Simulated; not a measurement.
# Pb2Au4Zr2S8, r2SCAN: a self-consistent calculation at fixed positions

Program: an electronic-structure code (development build), plane waves with its own PAW datasets. The cell is a known structure type with other elements put in, at an estimated volume, with no exact symmetry. It was generated, and needn't be a real material.

## Input

Lengths are in Å, energies in eV and positions fractional. Keys for the starting density, mixing and convergence are left out.

```yaml
crystal:
  lattice:
    - [0.02374317, 7.84327856, -0.23429278]
    - [7.65524872, -3.89930223, 0.21763681]
    - [2.10814846, 0.18836052, -5.77301094]
  atoms:
    - { symbol: Pb, position: [0.615243, 0.00095, 0.747898] }
    - { symbol: Pb, position: [0.377334, 0.992952, 0.258007] }
    - { symbol: Au, position: [0.627806, 0.502073, 0.759491] }
    - { symbol: Au, position: [0.122011, 0.496412, 0.735883] }
    - { symbol: Au, position: [0.376837, 0.508689, 0.227011] }
    - { symbol: Au, position: [0.869181, 0.494999, 0.274957] }
    - { symbol: Zr, position: [0.124805, 0.998919, 0.744447] }
    - { symbol: Zr, position: [0.883544, 0.997837, 0.243243] }
    - { symbol: S, position: [0.213819, 0.195893, 0.00274] }
    - { symbol: S, position: [0.996799, 0.811937, 0.496325] }
    - { symbol: S, position: [0.803573, 0.802935, 0.014733] }
    - { symbol: S, position: [0.990515, 0.200021, 0.505026] }
    - { symbol: S, position: [0.449208, 0.217147, 0.531037] }
    - { symbol: S, position: [0.230243, 0.788838, 0.975676] }
    - { symbol: S, position: [0.5633, 0.787588, 0.465183] }
    - { symbol: S, position: [0.757839, 0.213113, 0.042371] }
kpoints:
  mp_grid: { grid: [3, 3, 3], shift: [0.0, 0.0, 0.0] }
magnetization:
  spin_polarized: false
scf:
  occupations: { method: fermi_dirac }
  lower_state_search: "off"
hamiltonian:
  pseudopotentials: { kind: paw }
  xc: r2scan
basis:
  ecutwfc: 500
```

## Result

- Free energy: -92137.3562 eV per cell, -5758.5848 eV per atom (its zero depends on the PAW datasets)
- Energy extrapolated to zero smearing: -92137.3013 eV per cell
- Valence electrons: 176
- k-points at the start of the run: 14
- Spin: not polarised

Electrons near each atom are the smooth valence density's integral over a sphere (radii in Å: Pb 1.40, Au 1.40, Zr 1.40, S 1.32). The spheres may overlap, only waves up to 11 Å⁻¹ are summed, and the values aren't ionic charges.

| Atom | Electrons |
|---|---|
| Pb 1 | 11.98 |
| Pb 2 | 12.01 |
| Au 3 | 17.54 |
| Au 4 | 17.53 |
| Au 5 | 17.54 |
| Au 6 | 17.54 |
| Zr 7 | 10.24 |
| Zr 8 | 10.33 |
| S 9 | 5.44 |
| S 10 | 5.51 |
| S 11 | 5.50 |
| S 12 | 5.39 |
| S 13 | 5.38 |
| S 14 | 5.36 |
| S 15 | 5.39 |
| S 16 | 5.32 |

Long-wave Fourier components of the smooth valence density, as its integral over the cell times exp(-iG·r), in electrons:

| h k l | d, Å | Re | Im |
|---|---|---|---|
| 0 1 0 | 7.236 | -12.5 | 0.72 |
| 1 -1 0 | 6.932 | 1.50 | -0.96 |
| 1 0 0 | 6.845 | 1.33 | 0.90 |
| 0 0 1 | 5.792 | -1.34 | -0.86 |
| 0 1 1 | 5.495 | 1.77 | -0.12 |
| 1 0 1 | 4.966 | -1.37 | -1.65 |
| 1 -1 -1 | 4.692 | 1.49 | 1.51 |
| 1 -1 1 | 4.233 | 2.36 | 1.18 |
| 1 -2 0 | 4.135 | -1.73 | -3.09 |
| 1 1 0 | 4.080 | -1.87 | -2.07 |
| 1 0 -1 | 4.024 | -2.06 | -1.95 |
| 1 1 1 | 3.969 | 3.66 | -0.23 |
| 0 1 -1 | 3.932 | -1.38 | 0.94 |
| 2 -1 0 | 3.916 | 1.33 | 0.06 |

This state isn't known to be the ground state.
